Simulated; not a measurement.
# ReO6HoAg2, r2SCAN: a self-consistent calculation at fixed positions

Program: an electronic-structure code (development build), plane waves with its own PAW datasets. The cell is a known structure type with other elements put in, at an estimated volume. It was generated, and needn't be a real material.

## Input

Lengths are in Å, energies in eV and positions fractional. Keys for the starting density, mixing and convergence are left out.

```yaml
crystal:
  lattice:
    - [0.0, 3.928478, 3.928478]
    - [3.928478, 0.0, 3.928478]
    - [3.928478, 3.928478, 0.0]
  atoms:
    - { symbol: Re, position: [0.0, 0.0, 0.0] }
    - { symbol: O, position: [0.75, 0.25, 0.25] }
    - { symbol: O, position: [0.25, 0.75, 0.25] }
    - { symbol: O, position: [0.25, 0.75, 0.75] }
    - { symbol: O, position: [0.75, 0.25, 0.75] }
    - { symbol: O, position: [0.25, 0.25, 0.75] }
    - { symbol: O, position: [0.75, 0.75, 0.25] }
    - { symbol: Ho, position: [0.5, 0.5, 0.5] }
    - { symbol: Ag, position: [0.25, 0.25, 0.25] }
    - { symbol: Ag, position: [0.75, 0.75, 0.75] }
kpoints:
  mp_grid: { grid: [4, 4, 4], shift: [0.0, 0.0, 0.0] }
magnetization:
  spin_polarized: false
scf:
  occupations: { method: fermi_dirac, width: 0.0278 }
  lower_state_search: standard
hamiltonian:
  pseudopotentials: { kind: paw }
  xc: r2scan
total_charge: 1
basis:
  ecutwfc: 500
```

## Result

- Free energy: -40837.2630 eV per cell, -4083.7263 eV per atom (its zero depends on the PAW datasets)
- Energy extrapolated to zero smearing: -40837.2451 eV per cell
- Valence electrons: 109
- k-points at the start of the run: 36 (the crystal's symmetry wasn't imposed)
- Spin: not polarised

Electrons near each atom are the smooth valence density's integral over a sphere (radii in Å: Re 1.40, O 0.95, Ho 1.40, Ag 1.40). The spheres may overlap, only waves up to 11 Å⁻¹ are summed, and the values aren't ionic charges.

| Atom | Electrons |
|---|---|
| Re 1 | 13.99 |
| O 2 | 5.72 |
| O 3 | 5.72 |
| O 4 | 5.72 |
| O 5 | 5.72 |
| O 6 | 5.72 |
| O 7 | 5.72 |
| Ho 8 | 20.20 |
| Ag 9 | 17.70 |
| Ag 10 | 17.70 |

Long-wave Fourier components of the smooth valence density, as its integral over the cell times exp(-iG·r), in electrons:

| h k l | d, Å | Re | Im |
|---|---|---|---|
| 0 0 1 | 4.536 | -5.87 | 0.00 |
| 0 1 0 | 4.536 | -5.88 | 0.00 |
| 1 0 0 | 4.536 | -5.87 | 0.00 |
| 1 1 1 | 4.536 | -5.87 | 0.00 |
| 0 1 1 | 3.929 | 6.24 | 0.00 |
| 1 0 1 | 3.929 | 6.24 | 0.00 |
| 1 1 0 | 3.929 | 6.24 | 0.00 |
| 0 1 -1 | 2.778 | 35.4 | 0.00 |
| 1 0 -1 | 2.778 | 35.4 | 0.00 |
| 1 1 2 | 2.778 | 35.4 | 0.00 |
| 1 2 1 | 2.778 | 35.4 | 0.00 |
| 1 -1 0 | 2.778 | 35.4 | 0.00 |
| 2 1 1 | 2.778 | 35.4 | 0.00 |
| 0 1 2 | 2.369 | -5.16 | 0.00 |

This state isn't known to be the ground state.
